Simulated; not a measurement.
# N6VC6Ag3, a composed functional: a self-consistent calculation at fixed positions

Program: an electronic-structure code (development build), plane waves with its own PAW datasets. The cell is a known structure type with other elements put in, at an estimated volume. It was generated, and needn't be a real material.

## Input

Lengths are in Å, energies in eV and positions fractional. Keys for the starting density, mixing and convergence are left out.

```yaml
crystal:
  lattice:
    - [6.67544748, 0.0, 0.0]
    - [-3.33772374, 5.78111178, 0.0]
    - [0.0, 0.0, 7.47286067]
  atoms:
    - { symbol: "N", position: [0.34271, 0.0, 0.26911] }
    - { symbol: "N", position: [0.0, 0.34271, 0.26911] }
    - { symbol: "N", position: [0.65729, 0.65729, 0.26911] }
    - { symbol: "N", position: [0.0, 0.65729, 0.73089] }
    - { symbol: "N", position: [0.65729, 0.0, 0.73089] }
    - { symbol: "N", position: [0.34271, 0.34271, 0.73089] }
    - { symbol: V, position: [0.0, 0.0, 0.0] }
    - { symbol: C, position: [0.22468, 0.0, 0.15765] }
    - { symbol: C, position: [0.0, 0.22468, 0.15765] }
    - { symbol: C, position: [0.77532, 0.77532, 0.15765] }
    - { symbol: C, position: [0.0, 0.77532, 0.84235] }
    - { symbol: C, position: [0.77532, 0.0, 0.84235] }
    - { symbol: C, position: [0.22468, 0.22468, 0.84235] }
    - { symbol: Ag, position: [0.5, 0.0, 0.5] }
    - { symbol: Ag, position: [0.0, 0.5, 0.5] }
    - { symbol: Ag, position: [0.5, 0.5, 0.5] }
kpoints:
  mp_grid: { grid: [3, 3, 3], shift: [0.0, 0.0, 0.5] }
magnetization:
  spin_polarized: false
scf:
  occupations: { method: fermi_dirac }
  lower_state_search: "off"
hamiltonian:
  pseudopotentials: { kind: paw }
  xc: { exchange: { pbe: 0.68, rpbe: 0.32 }, correlation: vwn5 }
basis:
  ecutwfc: 420
```

## Result

- Free energy: -29759.3309 eV per cell, -1859.9582 eV per atom (its zero depends on the PAW datasets)
- Energy extrapolated to zero smearing: -29759.1590 eV per cell
- Valence electrons: 124
- k-points at the start of the run: 7
- Spin: not polarised

Electrons near each atom are the smooth valence density's integral over a sphere (radii in Å: N 1.02, V 1.40, C 1.06, Ag 1.40). The spheres may overlap, only waves up to 11 Å⁻¹ are summed, and the values aren't ionic charges.

| Atom | Electrons |
|---|---|
| N 1 | 5.43 |
| N 2 | 5.43 |
| N 3 | 5.43 |
| N 4 | 5.43 |
| N 5 | 5.43 |
| N 6 | 5.43 |
| V 7 | 13.89 |
| C 8 | 4.78 |
| C 9 | 4.78 |
| C 10 | 4.78 |
| C 11 | 4.78 |
| C 12 | 4.78 |
| C 13 | 4.78 |
| Ag 14 | 18.18 |
| Ag 15 | 18.18 |
| Ag 16 | 18.18 |

Long-wave Fourier components of the smooth valence density, as its integral over the cell times exp(-iG·r), in electrons:

| h k l | d, Å | Re | Im |
|---|---|---|---|
| 0 0 1 | 7.473 | -32.1 | 0.00 |
| 0 1 0 | 5.781 | 2.58 | 0.00 |
| 1 0 0 | 5.781 | 2.58 | 0.00 |
| 1 -1 0 | 5.781 | 2.58 | 0.00 |
| 0 1 1 | 4.572 | 30.7 | 0.00 |
| 0 1 -1 | 4.572 | 30.7 | 0.00 |
| 1 0 1 | 4.572 | 30.7 | 0.00 |
| 1 0 -1 | 4.572 | 30.7 | 0.00 |
| 1 -1 1 | 4.572 | 30.7 | 0.00 |
| 1 -1 -1 | 4.572 | 30.7 | 0.00 |
| 0 0 2 | 3.736 | 23.5 | 0.00 |
| 1 1 0 | 3.338 | -18.5 | 0.00 |
| 1 -2 0 | 3.338 | -18.5 | 0.00 |
| 2 -1 0 | 3.338 | -18.5 | 0.00 |

This state isn't known to be the ground state.
